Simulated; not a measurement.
# Ho6Sb2Fe, PBE +U: a self-consistent calculation at fixed positions

Program: an electronic-structure code (development build), plane waves with its own PAW datasets. The cell is a known structure type with other elements put in, at an estimated volume. It was generated, and needn't be a real material.

## Input

Lengths are in Å, energies in eV and positions fractional. Keys for the starting density, mixing and convergence are left out.

```yaml
crystal:
  lattice:
    - [4.01332921, 6.95128508, 0.0]
    - [-4.01332921, 6.95128508, 0.0]
    - [0.0, 0.0, 4.16514459]
  atoms:
    - { symbol: Ho, position: [0.234, 0.766, 0.0], spin: 4.0 }
    - { symbol: Ho, position: [0.766, 0.0, 0.0], spin: -4.0 }
    - { symbol: Ho, position: [0.0, 0.234, 0.0], spin: 4.0 }
    - { symbol: Sb, position: [0.3333, 0.3334, 0.0] }
    - { symbol: Sb, position: [0.6667, 0.6666, 0.0] }
    - { symbol: Ho, position: [0.605, 0.395, 0.5], spin: -4.0 }
    - { symbol: Ho, position: [0.395, 0.0, 0.5], spin: 4.0 }
    - { symbol: Ho, position: [0.0, 0.605, 0.5], spin: -4.0 }
    - { symbol: Fe, position: [0.0, 0.0, 0.5], spin: 4.0 }
kpoints:
  mp_grid: { grid: [3, 3, 4], shift: [0.0, 0.0, 0.5] }
magnetization:
  spin_polarized: true
scf:
  occupations: { method: fermi_dirac }
hamiltonian:
  pseudopotentials: { kind: paw }
  xc: pbe
  hubbard:
    projectors: atomic
    sites:
      - { species: Fe, l: d, u: 4.79, j: 0.74 }
      - { species: Ho, l: f, u: 6.23, j: 0.59 }
basis:
  ecutwfc: 420
```

## Result

- Free energy: -85368.8385 eV per cell, -9485.4265 eV per atom (its zero depends on the PAW datasets)
- Energy extrapolated to zero smearing: -85368.6961 eV per cell
- Valence electrons: 172
- k-points at the start of the run: 18 (the crystal's symmetry wasn't imposed)
- Spin: collinear
- Total spin moment of the cell: about 0.4 μB

Electrons near each atom are the smooth valence density's integral over a sphere (radii in Å: Ho 1.40, Sb 1.40, Fe 1.40). The spheres may overlap, only waves up to 11 Å⁻¹ are summed, and the values aren't ionic charges. The spin moments are the program's own, from other spheres that don't overlap.

| Atom | Electrons | Spin moment, μB |
|---|---|---|
| Ho 1 | 18.87 | 3.95 |
| Ho 2 | 18.90 | -4.30 |
| Ho 3 | 18.87 | 3.94 |
| Sb 4 | 13.28 | 0.00 |
| Sb 5 | 13.28 | 0.00 |
| Ho 6 | 18.74 | -4.27 |
| Ho 7 | 18.73 | 4.08 |
| Ho 8 | 18.74 | -4.27 |
| Fe 9 | 15.60 | 2.58 |

Long-wave Fourier components of the smooth valence density, as its integral over the cell times exp(-iG·r), in electrons:

| h k l | d, Å | Re | Im |
|---|---|---|---|
| 1 0 0 | 6.951 | 13.4 | 0.01 |
| 0 1 0 | 6.951 | 13.4 | 0.00 |
| 1 1 0 | 6.951 | 13.4 | 0.01 |
| 0 0 1 | 4.165 | 9.08 | 0.00 |
| 1 -1 0 | 4.013 | 1.61 | -6.34 |
| 1 2 0 | 4.013 | 1.61 | -6.34 |
| 2 1 0 | 4.013 | 1.55 | 6.39 |
| 0 1 1 | 3.573 | 3.92 | 0.00 |
| 0 1 -1 | 3.573 | 3.92 | 0.00 |
| 1 0 1 | 3.573 | 3.87 | 0.01 |
| 1 0 -1 | 3.573 | 3.90 | 0.02 |
| 1 1 1 | 3.573 | 3.90 | 0.02 |
| 1 1 -1 | 3.573 | 3.87 | 0.01 |
| 2 0 0 | 3.476 | 10.2 | 0.03 |

A later search on this cell and these settings reached a state 38 meV per atom lower, so the state above isn't the ground state. An open f shell has many self-consistent states, and a run often ends in a higher one.
